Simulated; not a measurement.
# PbTiO2S, r2SCAN: a self-consistent calculation at fixed positions

Program: an electronic-structure code (development build), plane waves with its own PAW datasets. The cell is a crystal's, with a point defect. It was generated, and needn't be a real material.

## Input

Lengths are in Å, energies in eV and positions fractional. Keys for the starting density, mixing and convergence are left out.

```yaml
crystal:
  lattice:
    - [4.136222, 0.043456, -0.115885]
    - [0.043456, 4.242502, 0.083921]
    - [-0.118201, 0.085598, 4.238047]
  atoms:
    - { symbol: Pb, position: [0.998772, 0.00603, 0.00312] }
    - { symbol: Ti, position: [0.551005, 0.485408, 0.512983], spin: 1.0 }
    - { symbol: O, position: [0.489992, 0.491911, 0.033769] }
    - { symbol: S, position: [0.452468, 0.98289, 0.515612] }
    - { symbol: O, position: [0.989053, 0.499974, 0.584358] }
kpoints:
  mp_grid: { grid: [4, 4, 4], shift: [0.5, 0.0, 0.0] }
magnetization:
  spin_polarized: true
scf:
  occupations: { method: fermi_dirac }
hamiltonian:
  pseudopotentials: { kind: paw }
  xc: r2scan
basis:
  ecutwfc: 500
```

## Result

- Free energy: -16471.2922 eV per cell, -3294.2584 eV per atom (its zero depends on the PAW datasets)
- Energy extrapolated to zero smearing: -16471.2918 eV per cell
- Valence electrons: 44
- k-points at the start of the run: 32
- Spin: collinear, with every site's spin moment under 0.01 μB

Electrons near each atom are the smooth valence density's integral over a sphere (radii in Å: Pb 1.40, Ti 1.40, O 0.95, S 1.32). The spheres may overlap, only waves up to 11 Å⁻¹ are summed, and the values aren't ionic charges.

| Atom | Electrons |
|---|---|
| Pb 1 | 11.79 |
| Ti 2 | 11.76 |
| O 3 | 5.61 |
| S 4 | 5.76 |
| O 5 | 5.67 |

Long-wave Fourier components of the smooth valence density, as its integral over the cell times exp(-iG·r), in electrons:

| h k l | d, Å | Re | Im |
|---|---|---|---|
| 0 1 0 | 4.239 | -5.64 | -1.01 |
| 0 0 1 | 4.231 | -2.50 | 2.46 |
| 1 0 0 | 4.131 | -2.55 | 1.76 |
| 0 1 1 | 3.058 | 11.5 | -1.94 |
| 1 0 -1 | 3.043 | 9.00 | -4.30 |
| 1 1 0 | 2.992 | 11.9 | -2.72 |
| 0 1 -1 | 2.935 | 11.2 | 1.64 |
| 1 -1 0 | 2.926 | 11.2 | -3.24 |
| 1 0 1 | 2.875 | 7.68 | 0.28 |
| 1 -1 -1 | 2.487 | 9.01 | 6.02 |
| 1 1 -1 | 2.457 | 8.33 | 5.16 |
| 1 1 1 | 2.429 | 8.99 | 0.00 |
| 1 -1 1 | 2.333 | 8.83 | 0.65 |
| 0 2 0 | 2.120 | 17.3 | 1.12 |

This state isn't known to be the ground state.
